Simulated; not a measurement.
# Cs2La2Zn2Te6, r2SCAN: a self-consistent calculation at fixed positions

Program: an electronic-structure code (development build), plane waves with its own PAW datasets. The cell is a slab in vacuum. It was generated, and needn't be a real material.

## Input

Lengths are in Å, energies in eV and positions fractional. Keys for the starting density, mixing and convergence are left out.

```yaml
crystal:
  lattice:
    - [4.605326, 0.0, 0.0]
    - [-1.731286, -14.877935, 0.0]
    - [0.0, 0.0, 22.78510306]
  atoms:
    - { symbol: Cs, position: [0.140374, 0.883449, 0.45348604] }
    - { symbol: Cs, position: [0.485576, 0.524591, 0.59312179] }
    - { symbol: La, position: [0.820528, 0.207112, 0.52893831] }
    - { symbol: La, position: [0.967224, 0.522187, 0.37305076] }
    - { symbol: Zn, position: [0.164234, 0.075426, 0.62285317] }
    - { symbol: Zn, position: [0.376435, 0.349801, 0.42320898] }
    - { symbol: Te, position: [0.275448, 0.235103, 0.62694924] }
    - { symbol: Te, position: [0.076366, 0.752477, 0.6159796] }
    - { symbol: Te, position: [0.308866, 0.153966, 0.42518991] }
    - { symbol: Te, position: [0.532498, 0.662577, 0.43595076] }
    - { symbol: Te, position: [0.723362, 0.006963, 0.57432232] }
    - { symbol: Te, position: [0.917902, 0.409733, 0.49318433] }
kpoints:
  mp_grid: { grid: [4, 2, 1], shift: [0.0, 0.0, 0.0] }
magnetization:
  spin_polarized: false
scf:
  occupations: { method: fermi_dirac }
  lower_state_search: "off"
hamiltonian:
  pseudopotentials: { kind: paw }
  xc: r2scan
efield:
  axis: 3
  dipole_correction: true
  amplitude: -0.047
basis:
  ecutwfc: 500
```

## Result

- Free energy: -72529.3862 eV per cell, -6044.1155 eV per atom (its zero depends on the PAW datasets)
- Energy extrapolated to zero smearing: -72529.2139 eV per cell
- Valence electrons: 160
- k-points at the start of the run: 6
- Spin: not polarised

Electrons near each atom are the smooth valence density's integral over a sphere (radii in Å: Cs 1.40, La 1.40, Zn 1.40, Te 1.40). The spheres may overlap, only waves up to 11 Å⁻¹ are summed, and the values aren't ionic charges.

| Atom | Electrons |
|---|---|
| Cs 1 | 6.67 |
| Cs 2 | 6.67 |
| La 3 | 8.12 |
| La 4 | 8.06 |
| Zn 5 | 11.28 |
| Zn 6 | 10.91 |
| Te 7 | 14.26 |
| Te 8 | 13.90 |
| Te 9 | 14.07 |
| Te 10 | 14.05 |
| Te 11 | 14.20 |
| Te 12 | 14.19 |

Long-wave Fourier components of the smooth valence density, as the integral over the cell of the density times exp(-iG·r), in electrons:

| h k l | d, Å | Re | Im |
|---|---|---|---|
| 0 0 1 | 22.785 | -135 | 14.4 |
| 0 1 0 | 14.878 | -0.98 | -25.1 |
| 0 1 1 | 12.457 | 4.47 | 41.4 |
| 0 1 -1 | 12.457 | -1.31 | 2.16 |
| 0 0 2 | 11.393 | 71.8 | -16.7 |
| 0 1 2 | 9.045 | -6.42 | -43.3 |
| 0 1 -2 | 9.045 | -0.62 | 15.5 |
| 0 0 3 | 7.595 | -3.68 | 3.20 |
| 0 2 0 | 7.439 | -9.05 | -17.6 |
| 0 2 1 | 7.072 | 11.1 | 5.57 |
| 0 2 -1 | 7.072 | 1.28 | 18.3 |
| 0 1 3 | 6.765 | 6.71 | 31.7 |
| 0 1 -3 | 6.765 | 6.89 | -19.9 |
| 0 2 2 | 6.229 | -6.06 | 6.11 |

This state isn't known to be the ground state.
